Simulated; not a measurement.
# Mo2SbO8Rb, r2SCAN: a self-consistent calculation at fixed positions

Program: an electronic-structure code (development build), plane waves with its own PAW datasets. The cell is a known structure type with other elements put in, then strained and with its atoms displaced. It was generated, and needn't be a real material.

## Input

Lengths are in Å, energies in eV and positions fractional. Keys for the starting density, mixing and convergence are left out.

```yaml
crystal:
  lattice:
    - [5.800069, 0.195262, 0.113693]
    - [-2.730933, 4.927962, -0.132979]
    - [0.148991, -0.115204, 7.587893]
  atoms:
    - { symbol: Mo, position: [0.320214, 0.666459, 0.243443] }
    - { symbol: Mo, position: [0.667917, 0.330222, 0.758423] }
    - { symbol: Sb, position: [0.993397, 0.99738, 0.00083] }
    - { symbol: O, position: [0.335803, 0.673414, 0.49429] }
    - { symbol: O, position: [0.663429, 0.335547, 0.507397] }
    - { symbol: Rb, position: [0.003413, 0.995241, 0.495743] }
    - { symbol: O, position: [0.15858, 0.296945, 0.165673] }
    - { symbol: O, position: [0.720842, 0.851857, 0.169894] }
    - { symbol: O, position: [0.185412, 0.862879, 0.178902] }
    - { symbol: O, position: [0.309829, 0.153772, 0.814249] }
    - { symbol: O, position: [0.853783, 0.708407, 0.829922] }
    - { symbol: O, position: [0.868826, 0.170063, 0.825826] }
kpoints:
  mp_grid: { grid: [4, 4, 3], shift: [0.0, 0.0, 0.0] }
magnetization:
  spin_polarized: false
scf:
  occupations: { method: fermi_dirac }
  lower_state_search: "off"
hamiltonian:
  pseudopotentials: { kind: paw }
  xc: r2scan
basis:
  ecutwfc: 500
```

## Result

- Free energy: -24258.9476 eV per cell, -2021.5790 eV per atom (its zero depends on the PAW datasets)
- Energy extrapolated to zero smearing: -24258.8707 eV per cell
- Valence electrons: 100
- k-points at the start of the run: 26
- Spin: not polarised

Electrons near each atom are the smooth valence density's integral over a sphere (radii in Å: Mo 1.40, Sb 1.40, O 0.95, Rb 1.40). The spheres may overlap, only waves up to 11 Å⁻¹ are summed, and the values aren't ionic charges.

| Atom | Electrons |
|---|---|
| Mo 1 | 13.32 |
| Mo 2 | 13.13 |
| Sb 3 | 13.86 |
| O 4 | 5.52 |
| O 5 | 5.52 |
| Rb 6 | 7.48 |
| O 7 | 5.77 |
| O 8 | 5.73 |
| O 9 | 5.84 |
| O 10 | 5.69 |
| O 11 | 5.77 |
| O 12 | 5.77 |

Long-wave Fourier components of the smooth valence density, as its integral over the cell times exp(-iG·r), in electrons:

| h k l | d, Å | Re | Im |
|---|---|---|---|
| 0 0 1 | 7.581 | 10.9 | 0.05 |
| 1 0 0 | 5.167 | 12.0 | -0.97 |
| 0 1 0 | 5.015 | 12.0 | -0.28 |
| 1 -1 0 | 4.871 | 10.6 | -0.87 |
| 1 0 1 | 4.309 | -9.69 | 0.59 |
| 0 1 -1 | 4.246 | -10.3 | 0.41 |
| 1 0 -1 | 4.231 | 38.0 | 0.90 |
| 1 -1 1 | 4.194 | 36.6 | 1.30 |
| 0 1 1 | 4.122 | 37.0 | -1.19 |
| 1 -1 -1 | 4.008 | -8.04 | 0.82 |
| 0 0 2 | 3.790 | -10.1 | -0.30 |
| 1 0 2 | 3.085 | 5.37 | 2.53 |
| 0 1 -2 | 3.072 | 6.35 | 1.66 |
| 1 -1 2 | 3.067 | 18.2 | 0.56 |

This state isn't known to be the ground state.
